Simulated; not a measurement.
# In2Sb4Cl2S8, PBE: a self-consistent calculation at fixed positions

Program: an electronic-structure code (development build), plane waves with its own PAW datasets. The cell is a crystal's, with a point defect. It was generated, and needn't be a real material.

## Input

Lengths are in Å, energies in eV and positions fractional. Keys for the starting density, mixing and convergence are left out.

```yaml
crystal:
  lattice:
    - [-0.039859, 3.907027, -0.027141]
    - [10.199439, -2.057501, -0.027906]
    - [-4.430361, 2.070483, -10.024541]
  atoms:
    - { symbol: In, position: [0.344942, 0.098924, 0.422951] }
    - { symbol: In, position: [0.650316, 0.886286, 0.566947] }
    - { symbol: Sb, position: [0.058432, 0.31189, 0.212147] }
    - { symbol: Sb, position: [0.951014, 0.687522, 0.781326] }
    - { symbol: Sb, position: [0.717506, 0.303019, 0.898782] }
    - { symbol: Sb, position: [0.262933, 0.687902, 0.093494] }
    - { symbol: Cl, position: [0.216679, 0.081846, 0.649171] }
    - { symbol: S, position: [0.794953, 0.923376, 0.339791] }
    - { symbol: S, position: [0.295233, 0.504046, 0.870839] }
    - { symbol: S, position: [0.679566, 0.492005, 0.124035] }
    - { symbol: S, position: [0.114543, 0.174645, 0.980883] }
    - { symbol: S, position: [0.910678, 0.823772, 0.023996] }
    - { symbol: S, position: [0.473938, 0.144793, 0.213232] }
    - { symbol: S, position: [0.527698, 0.86336, 0.790634] }
    - { symbol: S, position: [0.899534, 0.321972, 0.534499] }
    - { symbol: Cl, position: [0.088359, 0.676863, 0.46585] }
kpoints:
  mp_grid: { grid: [5, 2, 2], shift: [0.0, 0.5, 0.0] }
magnetization:
  spin_polarized: false
scf:
  occupations: { method: cold, width: 0.2395 }
  lower_state_search: "off"
hamiltonian:
  pseudopotentials: { kind: paw }
  xc: pbe
basis:
  ecutwfc: 420
```

## Result

- Free energy: -46514.3518 eV per cell, -2907.1470 eV per atom (its zero depends on the PAW datasets)
- Energy extrapolated to zero smearing: -46514.3487 eV per cell
- Valence electrons: 148
- k-points at the start of the run: 10
- Spin: not polarised

Electrons near each atom are the smooth valence density's integral over a sphere (radii in Å: In 1.40, Sb 1.40, Cl 1.28, S 1.32). The spheres may overlap, only waves up to 11 Å⁻¹ are summed, and the values aren't ionic charges.

| Atom | Electrons |
|---|---|
| In 1 | 11.42 |
| In 2 | 11.29 |
| Sb 3 | 13.00 |
| Sb 4 | 12.91 |
| Sb 5 | 12.92 |
| Sb 6 | 12.97 |
| Cl 7 | 6.25 |
| S 8 | 5.29 |
| S 9 | 5.30 |
| S 10 | 5.30 |
| S 11 | 5.36 |
| S 12 | 5.31 |
| S 13 | 5.32 |
| S 14 | 5.27 |
| S 15 | 5.07 |
| Cl 16 | 6.15 |

Long-wave Fourier components of the smooth valence density, as its integral over the cell times exp(-iG·r), in electrons:

| h k l | d, Å | Re | Im |
|---|---|---|---|
| 0 0 1 | 10.028 | 9.84 | 0.22 |
| 0 1 0 | 9.332 | 4.51 | 0.37 |
| 0 1 -1 | 8.806 | -12.2 | -1.39 |
| 0 1 1 | 5.777 | -41.0 | -1.64 |
| 0 1 -2 | 5.408 | -4.87 | 1.47 |
| 0 2 -1 | 5.076 | -15.5 | 1.28 |
| 0 0 2 | 5.014 | 5.48 | -0.50 |
| 0 2 0 | 4.666 | -27.9 | -2.08 |
| 0 2 -2 | 4.403 | -0.83 | -1.33 |
| 1 -1 1 | 3.834 | 5.93 | 0.08 |
| 0 1 2 | 3.826 | 17.6 | 2.95 |
| 1 0 0 | 3.794 | 11.3 | -2.74 |
| 0 2 1 | 3.703 | -18.7 | -0.43 |
| 1 0 1 | 3.700 | -9.73 | -0.56 |

This state isn't known to be the ground state.
